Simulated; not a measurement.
# BiAgCs2Br6, HSE06: a self-consistent calculation at fixed positions

Program: an electronic-structure code (development build), plane waves with its own PAW datasets. The cell matches entry 4131244 of the Crystallography Open Database, at 1.005 times its volume per atom.

## Input

Lengths are in Å, energies in eV and positions fractional. Keys for the starting density, mixing and convergence are left out.

```yaml
crystal:
  lattice:
    - [0.0, 5.625424, 5.625424]
    - [5.625424, 0.0, 5.625424]
    - [5.625424, 5.625424, 0.0]
  atoms:
    - { symbol: Bi, position: [0.0, 0.0, 0.0] }
    - { symbol: Ag, position: [0.5, 0.5, 0.5] }
    - { symbol: Cs, position: [0.25, 0.25, 0.25] }
    - { symbol: Cs, position: [0.75, 0.75, 0.75] }
    - { symbol: Br, position: [0.25055, 0.74945, 0.25055] }
    - { symbol: Br, position: [0.25055, 0.74945, 0.74945] }
    - { symbol: Br, position: [0.74945, 0.25055, 0.74945] }
    - { symbol: Br, position: [0.74945, 0.25055, 0.25055] }
    - { symbol: Br, position: [0.25055, 0.25055, 0.74945] }
    - { symbol: Br, position: [0.74945, 0.74945, 0.25055] }
kpoints:
  mp_grid: { grid: [2, 2, 2], shift: [0, 0, 0] }
magnetization:
  spin_polarized: false
scf:
  occupations: { method: fermi_dirac }
hamiltonian:
  pseudopotentials: { kind: paw }
  xc: hse06
basis:
  ecutwfc: 420
```

## Result

The hybrid ran on the mesh above. Its free energy and density were then corrected to a 3×3×3 mesh, by adding the change that a PBE run showed between the two meshes.

- Free energy: -48067.7433 eV per cell, -4806.7743 eV per atom (its zero depends on the PAW datasets)
- Valence electrons: 94
- k-points at the start of the run: 3
- Spin: not polarised

Electrons near each atom are the smooth valence density's integral over a sphere (radii in Å: Bi 1.40, Ag 1.40, Cs 1.40, Br 1.40). The spheres may overlap, only waves up to 11 Å⁻¹ are summed, and the values aren't ionic charges.

| Atom | Electrons |
|---|---|
| Bi 1 | 12.58 |
| Ag 2 | 17.90 |
| Cs 3 | 6.68 |
| Cs 4 | 6.68 |
| Br 5 | 6.11 |
| Br 6 | 6.11 |
| Br 7 | 6.11 |
| Br 8 | 6.11 |
| Br 9 | 6.11 |
| Br 10 | 6.11 |

Long-wave Fourier components of the smooth valence density, as its integral over the cell times exp(-iG·r), in electrons:

| h k l | d, Å | Re | Im |
|---|---|---|---|
| 0 0 1 | 6.496 | -4.74 | 0.00 |
| 0 1 0 | 6.496 | -4.74 | 0.00 |
| 1 0 0 | 6.496 | -4.74 | 0.00 |
| 1 1 1 | 6.496 | -4.74 | 0.00 |
| 0 1 1 | 5.625 | 27.1 | 0.00 |
| 1 0 1 | 5.625 | 27.1 | 0.00 |
| 1 1 0 | 5.625 | 27.1 | 0.00 |
| 0 1 -1 | 3.978 | 25.3 | 0.00 |
| 1 0 -1 | 3.978 | 25.3 | 0.00 |
| 1 1 2 | 3.978 | 25.3 | 0.00 |
| 1 2 1 | 3.978 | 25.3 | 0.00 |
| 1 -1 0 | 3.978 | 25.3 | 0.00 |
| 2 1 1 | 3.978 | 25.3 | 0.00 |
| 0 1 2 | 3.392 | -4.92 | 0.00 |

This state isn't known to be the ground state.
